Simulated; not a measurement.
# Hg4C4N8, r2SCAN: a self-consistent calculation at fixed positions

Program: an electronic-structure code (development build), plane waves with its own PAW datasets. The cell is a known structure type with other elements put in, at an estimated volume. It was generated, and needn't be a real material.

## Input

Lengths are in Å, energies in eV and positions fractional. Keys for the starting density, mixing and convergence are left out.

```yaml
crystal:
  lattice:
    - [0.0, 0.0, 5.869041]
    - [4.755761, -4.755761, 2.934521]
    - [4.755761, 4.755761, -2.934521]
  atoms:
    - { symbol: Hg, position: [0.375, 0.70308, 0.20308] }
    - { symbol: Hg, position: [0.92192, 0.20308, 0.29692] }
    - { symbol: Hg, position: [0.875, 0.29692, 0.79692] }
    - { symbol: Hg, position: [0.82808, 0.79692, 0.70308] }
    - { symbol: C, position: [0.4425, 0.6825, 0.8175] }
    - { symbol: C, position: [0.875, 0.8175, 0.3175] }
    - { symbol: C, position: [0.3075, 0.3175, 0.1825] }
    - { symbol: C, position: [0.375, 0.1825, 0.6825] }
    - { symbol: "N", position: [0.2425, 0.7364, 0.8804] }
    - { symbol: "N", position: [0.0211, 0.8804, 0.2636] }
    - { symbol: "N", position: [0.0985, 0.2636, 0.1196] }
    - { symbol: "N", position: [0.6379, 0.1196, 0.7364] }
    - { symbol: "N", position: [0.5075, 0.3804, 0.2364] }
    - { symbol: "N", position: [0.7289, 0.7636, 0.3804] }
    - { symbol: "N", position: [0.6515, 0.6196, 0.7636] }
    - { symbol: "N", position: [0.1121, 0.2364, 0.6196] }
kpoints:
  mp_grid: { grid: [4, 3, 3], shift: [0.0, 0.0, 0.0] }
magnetization:
  spin_polarized: false
scf:
  occupations: { method: fermi_dirac }
  lower_state_search: "off"
hamiltonian:
  pseudopotentials: { kind: paw }
  xc: r2scan
basis:
  ecutwfc: 500
```

## Result

- Free energy: -59385.3448 eV per cell, -3711.5840 eV per atom (its zero depends on the PAW datasets)
- Energy extrapolated to zero smearing: -59385.3447 eV per cell
- Valence electrons: 136
- k-points at the start of the run: 14
- Spin: not polarised

Electrons near each atom are the smooth valence density's integral over a sphere (radii in Å: Hg 1.40, C 1.06, N 1.02). The spheres may overlap, only waves up to 11 Å⁻¹ are summed, and the values aren't ionic charges.

| Atom | Electrons |
|---|---|
| Hg 1 | 18.73 |
| Hg 2 | 18.73 |
| Hg 3 | 18.73 |
| Hg 4 | 18.73 |
| C 5 | 4.60 |
| C 6 | 4.60 |
| C 7 | 4.60 |
| C 8 | 4.60 |
| N 9 | 5.16 |
| N 10 | 5.16 |
| N 11 | 5.16 |
| N 12 | 5.16 |
| N 13 | 5.16 |
| N 14 | 5.16 |
| N 15 | 5.16 |
| N 16 | 5.16 |

Long-wave Fourier components of the smooth valence density, as the integral over the cell of the density times exp(-iG·r), in electrons:

| h k l | d, Å | Re | Im |
|---|---|---|---|
| 1 0 0 | 4.995 | 19.5 | 19.5 |
| 1 0 -1 | 4.995 | 19.5 | -19.5 |
| 1 1 0 | 4.995 | 19.5 | -19.5 |
| 1 1 -1 | 4.995 | 19.5 | 19.5 |
| 0 1 -1 | 4.756 | -9.61 | 0.00 |
| 0 1 1 | 4.756 | -9.61 | 0.00 |
| 1 0 1 | 3.444 | -29.9 | -7.27 |
| 1 1 -2 | 3.444 | -29.9 | -7.27 |
| 1 2 -1 | 3.444 | 7.27 | 29.9 |
| 1 -1 0 | 3.444 | 7.27 | 29.9 |
| 1 0 -2 | 3.444 | 7.27 | -29.9 |
| 1 1 1 | 3.444 | 7.27 | -29.9 |
| 1 2 0 | 3.444 | -29.9 | 7.27 |
| 1 -1 -1 | 3.444 | -29.9 | 7.27 |

This state isn't known to be the ground state.
